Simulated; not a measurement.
# Rh4Mg4Pr4, PBE: a self-consistent calculation at fixed positions

Program: an electronic-structure code (development build), plane waves with its own PAW datasets. The cell is strained, with displaced atoms. It was generated, and needn't be a real material.

## Input

Lengths are in Å, energies in eV and positions fractional. Keys for the starting density, mixing and convergence are left out.

```yaml
crystal:
  lattice:
    - [7.292154, -0.031449, 0.101898]
    - [-0.018129, 4.173034, -0.049253]
    - [0.122775, -0.102948, 8.643671]
  atoms:
    - { symbol: Rh, position: [0.255835, 0.282512, 0.375306] }
    - { symbol: Rh, position: [0.243778, 0.768578, 0.86245] }
    - { symbol: Rh, position: [0.757564, 0.234651, 0.143969] }
    - { symbol: Rh, position: [0.742828, 0.745308, 0.637874] }
    - { symbol: Mg, position: [0.136928, 0.261787, 0.048457] }
    - { symbol: Mg, position: [0.378427, 0.736479, 0.543664] }
    - { symbol: Mg, position: [0.630235, 0.281238, 0.446516] }
    - { symbol: Mg, position: [0.864308, 0.75213, 0.940626] }
    - { symbol: Pr, position: [0.044214, 0.223551, 0.678765] }
    - { symbol: Pr, position: [0.466861, 0.736134, 0.178292] }
    - { symbol: Pr, position: [0.536397, 0.259056, 0.817815] }
    - { symbol: Pr, position: [0.961289, 0.745554, 0.337267] }
kpoints:
  mp_grid: { grid: [3, 4, 2], shift: [0.5, 0.0, 0.0] }
magnetization:
  spin_polarized: false
scf:
  occupations: { method: fermi_dirac }
  lower_state_search: "off"
hamiltonian:
  pseudopotentials: { kind: paw }
  xc: pbe
basis:
  ecutwfc: 420
```

## Result

- Free energy: -61049.6625 eV per cell, -5087.4719 eV per atom (its zero depends on the PAW datasets)
- Energy extrapolated to zero smearing: -61048.7863 eV per cell
- Valence electrons: 160
- k-points at the start of the run: 14
- Spin: not polarised

Electrons near each atom are the smooth valence density's integral over a sphere (radii in Å: Rh 1.40, Mg 1.40, Pr 1.40). The spheres may overlap, only waves up to 11 Å⁻¹ are summed, and the values aren't ionic charges.

| Atom | Electrons |
|---|---|
| Rh 1 | 16.26 |
| Rh 2 | 16.24 |
| Rh 3 | 16.21 |
| Rh 4 | 16.27 |
| Mg 5 | 9.08 |
| Mg 6 | 9.19 |
| Mg 7 | 9.16 |
| Mg 8 | 9.09 |
| Pr 9 | 10.46 |
| Pr 10 | 10.45 |
| Pr 11 | 10.45 |
| Pr 12 | 10.44 |

Long-wave Fourier components of the smooth valence density, as its integral over the cell times exp(-iG·r), in electrons:

| h k l | d, Å | Re | Im |
|---|---|---|---|
| 0 0 1 | 8.639 | -2.86 | 1.23 |
| 1 0 0 | 7.290 | -1.03 | 0.15 |
| 1 0 1 | 5.650 | 8.16 | 0.76 |
| 1 0 -1 | 5.496 | 5.99 | -0.73 |
| 0 0 2 | 4.320 | -0.99 | 2.77 |
| 0 1 0 | 4.172 | -3.11 | 0.47 |
| 0 1 -1 | 3.792 | 26.2 | -3.72 |
| 1 0 2 | 3.763 | 30.8 | -2.20 |
| 0 1 1 | 3.723 | -17.0 | 3.68 |
| 1 0 -2 | 3.671 | -29.6 | -4.71 |
| 2 0 0 | 3.645 | -26.7 | -0.68 |
| 1 -1 0 | 3.634 | 4.57 | 1.83 |
| 1 1 0 | 3.608 | 2.09 | 1.03 |
| 2 0 1 | 3.393 | 3.11 | -0.39 |

This state isn't known to be the ground state.
